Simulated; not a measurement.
# Cu2Ga2S4, PBE: a self-consistent calculation at fixed positions

Program: an electronic-structure code (development build), plane waves with its own PAW datasets. The cell is disordered. It was generated, and needn't be a real material.

## Input

Lengths are in Å, energies in eV and positions fractional. Keys for the starting density, mixing and convergence are left out.

```yaml
crystal:
  lattice:
    - [5.735809, -0.654842, 0.97751]
    - [-0.262953, 5.852871, -0.710332]
    - [-0.181845, 0.10607, 4.843793]
  atoms:
    - { symbol: Cu, position: [0.399363, 0.949955, 0.097747] }
    - { symbol: Cu, position: [0.417117, 0.458218, 0.16171] }
    - { symbol: Ga, position: [0.943814, 0.689932, 0.262137] }
    - { symbol: Ga, position: [0.594393, 0.169672, 0.592509] }
    - { symbol: S, position: [0.986839, 0.39486, 0.801127] }
    - { symbol: S, position: [0.575367, 0.664062, 0.66176] }
    - { symbol: S, position: [0.991377, 0.158624, 0.234521] }
    - { symbol: S, position: [0.0495, 0.930476, 0.750181] }
kpoints:
  mp_grid: { grid: [3, 3, 4], shift: [0.0, 0.5, 0.0] }
magnetization:
  spin_polarized: false
scf:
  occupations: { method: fermi_dirac }
  lower_state_search: "off"
hamiltonian:
  pseudopotentials: { kind: paw }
  xc: pbe
basis:
  ecutwfc: 420
```

## Result

- Free energy: -24420.6590 eV per cell, -3052.5824 eV per atom (its zero depends on the PAW datasets)
- Energy extrapolated to zero smearing: -24420.5742 eV per cell
- Valence electrons: 88
- k-points at the start of the run: 19
- Spin: not polarised

Electrons near each atom are the smooth valence density's integral over a sphere (radii in Å: Cu 1.40, Ga 1.40, S 1.32). The spheres may overlap, only waves up to 11 Å⁻¹ are summed, and the values aren't ionic charges.

| Atom | Electrons |
|---|---|
| Cu 1 | 18.02 |
| Cu 2 | 17.98 |
| Ga 3 | 11.63 |
| Ga 4 | 11.60 |
| S 5 | 4.99 |
| S 6 | 5.05 |
| S 7 | 5.06 |
| S 8 | 5.00 |

Long-wave Fourier components of the smooth valence density, as the integral over the cell of the density times exp(-iG·r), in electrons:

| h k l | d, Å | Re | Im |
|---|---|---|---|
| 0 1 0 | 5.794 | 1.75 | 0.71 |
| 1 0 0 | 5.728 | -18.2 | -7.31 |
| 0 0 1 | 4.795 | 12.2 | -21.1 |
| 1 -1 0 | 4.456 | -4.40 | -11.3 |
| 1 0 1 | 3.900 | -20.5 | -12.1 |
| 0 1 -1 | 3.841 | -7.70 | -1.87 |
| 1 1 0 | 3.775 | -0.63 | 7.51 |
| 0 1 1 | 3.563 | 9.13 | 13.5 |
| 1 -1 1 | 3.533 | -3.92 | -5.75 |
| 1 0 -1 | 3.488 | 3.45 | -22.4 |
| 1 -1 -1 | 3.049 | 5.77 | 10.0 |
| 1 1 1 | 3.002 | 2.91 | -9.66 |
| 1 1 -1 | 2.931 | -7.26 | -13.4 |
| 0 2 0 | 2.897 | 12.8 | 1.89 |

This state isn't known to be the ground state.
